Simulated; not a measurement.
# Mn2Se2, a composed functional: a self-consistent calculation at fixed positions

Program: an electronic-structure code (development build), plane waves with its own PAW datasets. The cell is strained, with displaced atoms. It was generated, and needn't be a real material.

## Input

Lengths are in Å, energies in eV and positions fractional. Keys for the starting density, mixing and convergence are left out.

```yaml
crystal:
  lattice:
    - [-3.121528, 5.67921, 2.95027]
    - [2.939514, -0.03938, 2.847017]
    - [3.014067, 2.842841, -0.113933]
  atoms:
    - { symbol: Mn, position: [0.002628, 0.004004, 0.997692], spin: -4.5 }
    - { symbol: Mn, position: [0.498668, 0.499607, 0.999523], spin: 4.5 }
    - { symbol: Se, position: [0.131353, 0.390533, 0.247891] }
    - { symbol: Se, position: [0.624155, 0.863047, 0.263005] }
kpoints:
  mp_grid: { grid: [3, 5, 5], shift: [0, 0, 0] }
magnetization:
  spin_polarized: true
scf:
  occupations: { method: fermi_dirac }
hamiltonian:
  pseudopotentials: { kind: paw }
  xc: { preset: r2scan0, exx: 0.384 }
basis:
  ecutwfc: 500
```

## Result

- Free energy: -18763.6834 eV per cell, -4690.9209 eV per atom (its zero depends on the PAW datasets)
- Energy extrapolated to zero smearing: -18763.6834 eV per cell
- Valence electrons: 62
- k-points at the start of the run: 38
- Spin: collinear
- Total spin moment of the cell: about 0.0 μB

Electrons near each atom are the smooth valence density's integral over a sphere (radii in Å: Mn 1.40, Se 1.40). The spheres may overlap, only waves up to 11 Å⁻¹ are summed, and the values aren't ionic charges. The spin moments are the program's own, from other spheres that don't overlap.

| Atom | Electrons | Spin moment, μB |
|---|---|---|
| Mn 1 | 13.92 | -4.48 |
| Mn 2 | 13.97 | 4.46 |
| Se 3 | 15.28 | -0.01 |
| Se 4 | 15.26 | 0.02 |

Long-wave Fourier components of the smooth valence density, as its integral over the cell times exp(-iG·r), in electrons:

| h k l | d, Å | Re | Im |
|---|---|---|---|
| 1 0 0 | 6.853 | -0.49 | -0.80 |
| 0 1 1 | 3.542 | 0.69 | 0.46 |
| 0 1 0 | 3.502 | -1.46 | 1.18 |
| 1 0 1 | 3.494 | 0.40 | -0.60 |
| 0 0 1 | 3.464 | 21.3 | -23.7 |
| 2 0 0 | 3.426 | 21.2 | -23.9 |
| 1 -1 0 | 3.354 | 22.0 | 23.6 |
| 1 1 1 | 3.293 | 23.1 | 23.0 |
| 1 -1 -1 | 3.019 | -1.30 | -0.64 |
| 1 1 0 | 2.926 | -1.05 | 0.29 |
| 2 0 1 | 2.850 | -1.01 | 1.43 |
| 1 0 -1 | 2.802 | 1.05 | -1.38 |
| 2 -1 0 | 2.684 | -0.57 | 0.38 |
| 2 1 1 | 2.605 | 1.07 | -1.89 |

This state isn't known to be the ground state.
